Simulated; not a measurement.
# Zn2YbAs2, a composed functional: a self-consistent calculation at fixed positions

Program: an electronic-structure code (development build), plane waves with its own PAW datasets. The cell is a known structure type with other elements put in, at an estimated volume. It was generated, and needn't be a real material.

## Input

Lengths are in Å, energies in eV and positions fractional. Keys for the starting density, mixing and convergence are left out.

```yaml
crystal:
  lattice:
    - [2.059335, 3.566869, 0.0]
    - [-2.059335, 3.566869, 0.0]
    - [0.0, 0.0, 7.062147]
  atoms:
    - { symbol: Zn, position: [0.3333, 0.3334, 0.6311] }
    - { symbol: Zn, position: [0.6667, 0.6666, 0.3689] }
    - { symbol: Yb, position: [0.0, 0.0, 0.0] }
    - { symbol: As, position: [0.3333, 0.3334, 0.2688] }
    - { symbol: As, position: [0.6667, 0.6666, 0.7312] }
kpoints:
  mp_grid: { grid: [3, 3, 2], shift: [0, 0, 0] }
magnetization:
  spin_polarized: false
scf:
  occupations: { method: fermi_dirac, width: 0.0324 }
hamiltonian:
  pseudopotentials: { kind: paw }
  xc:
    exchange: pbe
    correlation: pbe
    exx: { coeff: 0.106, omega: 0.127 }
basis:
  ecutwfc: 420
```

## Result

The hybrid ran on the mesh above. Its free energy and density were then corrected to a 5×5×3 mesh, by adding the change that a PBE run showed between the two meshes.

- Free energy: -30148.9568 eV per cell, -6029.7914 eV per atom (its zero depends on the PAW datasets)
- Valence electrons: 78
- k-points at the start of the run: 8
- Spin: not polarised

Electrons near each atom are the smooth valence density's integral over a sphere (radii in Å: Zn 1.40, Yb 1.40, As 1.40). The spheres may overlap, only waves up to 11 Å⁻¹ are summed, and the values aren't ionic charges.

| Atom | Electrons |
|---|---|
| Zn 1 | 11.35 |
| Zn 2 | 11.35 |
| Yb 3 | 22.08 |
| As 4 | 14.31 |
| As 5 | 14.31 |

Long-wave Fourier components of the smooth valence density, as its integral over the cell times exp(-iG·r), in electrons:

| h k l | d, Å | Re | Im |
|---|---|---|---|
| 0 0 1 | 7.062 | 3.70 | 0.00 |
| 0 1 0 | 3.567 | -2.35 | 0.00 |
| 1 0 0 | 3.567 | -2.33 | 0.00 |
| 1 1 0 | 3.567 | -2.33 | 0.00 |
| 0 0 2 | 3.531 | -5.13 | 0.00 |
| 0 1 1 | 3.184 | 17.2 | 0.00 |
| 0 1 -1 | 3.184 | 31.2 | 0.00 |
| 1 0 1 | 3.184 | 17.2 | 0.00 |
| 1 0 -1 | 3.184 | 31.2 | 0.00 |
| 1 1 1 | 3.184 | 31.2 | 0.00 |
| 1 1 -1 | 3.184 | 17.2 | 0.00 |
| 0 1 2 | 2.509 | 14.4 | 0.00 |
| 0 1 -2 | 2.509 | 33.4 | 0.00 |
| 1 0 2 | 2.509 | 14.4 | 0.00 |

This state isn't known to be the ground state.
